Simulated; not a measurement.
# Pd5FY2, LDA: a self-consistent calculation at fixed positions

Program: an electronic-structure code (development build), plane waves with its own PAW datasets. The cell is a crystal's, with a point defect. It was generated, and needn't be a real material.

## Input

Lengths are in Å, energies in eV and positions fractional. Keys for the starting density, mixing and convergence are left out.

```yaml
crystal:
  lattice:
    - [4.050194, 0.012867, -4.066387]
    - [0.011221, 4.053845, -0.001646]
    - [4.048931, 0.009575, 4.065124]
  atoms:
    - { symbol: Pd, position: [0.264357, 0.505054, 0.795449], spin: 1, spin_axis: [0.19905, -0.0401, 0.97917] }
    - { symbol: Pd, position: [0.761805, 0.516798, 0.217019], spin: 1, spin_axis: [-0.45616, -0.42087, -0.78409] }
    - { symbol: Pd, position: [0.022421, 0.033269, 0.503729], spin: 1, spin_axis: [-0.65887, -0.57993, -0.47913] }
    - { symbol: Pd, position: [0.494177, 0.974536, 0.96369], spin: 1, spin_axis: [0.44419, -0.89589, 0.00882] }
    - { symbol: F, position: [0.278412, 0.552455, 0.261633] }
    - { symbol: Pd, position: [0.709187, 0.471849, 0.760282], spin: 1, spin_axis: [0.20014, -0.17065, 0.96479] }
    - { symbol: "Y", position: [0.996474, 0.989734, 0.982819] }
    - { symbol: "Y", position: [0.49835, 0.956589, 0.483157] }
kpoints:
  mp_grid: { grid: [3, 5, 3], shift: [0.0, 0.5, 0.0] }
magnetization:
  noncollinear: true
  spin_orbit: false
scf:
  occupations: { method: fermi_dirac }
hamiltonian:
  pseudopotentials: { kind: paw }
  xc: lda
basis:
  ecutwfc: 420
```

## Result

- Free energy: -42512.1115 eV per cell, -5314.0139 eV per atom (its zero depends on the PAW datasets)
- Energy extrapolated to zero smearing: -42512.0764 eV per cell
- Valence electrons: 119
- k-points at the start of the run: 45
- Spin: spinor wavefunctions, with every site's spin moment under 0.01 μB

Electrons near each atom are the smooth valence density's integral over a sphere (radii in Å: Pd 1.40, F 0.96, Y 1.40). The spheres may overlap, only waves up to 11 Å⁻¹ are summed, and the values aren't ionic charges.

| Atom | Electrons |
|---|---|
| Pd 1 | 17.47 |
| Pd 2 | 17.34 |
| Pd 3 | 17.25 |
| Pd 4 | 17.53 |
| F 5 | 6.60 |
| Pd 6 | 17.50 |
| Y 7 | 9.10 |
| Y 8 | 9.00 |

Long-wave Fourier components of the smooth valence density, as its integral over the cell times exp(-iG·r), in electrons:

| h k l | d, Å | Re | Im |
|---|---|---|---|
| 1 0 0 | 5.739 | -5.53 | 6.23 |
| 0 0 1 | 5.737 | 7.85 | 13.0 |
| 1 0 -1 | 4.066 | -21.8 | 8.05 |
| 0 1 0 | 4.054 | -6.41 | 3.13 |
| 1 0 1 | 4.050 | -6.27 | -4.08 |
| 1 1 0 | 3.318 | 7.00 | -14.1 |
| 0 1 1 | 3.316 | -1.77 | -0.05 |
| 0 1 -1 | 3.306 | -11.1 | 6.91 |
| 1 -1 0 | 3.304 | 1.52 | -3.12 |
| 1 1 1 | 2.873 | -17.7 | 7.62 |
| 1 1 -1 | 2.872 | -5.27 | -0.80 |
| 2 0 0 | 2.870 | -5.03 | -1.94 |
| 1 -1 -1 | 2.869 | -6.51 | -1.93 |
| 0 0 2 | 2.869 | -5.12 | 10.3 |

This state isn't known to be the ground state.
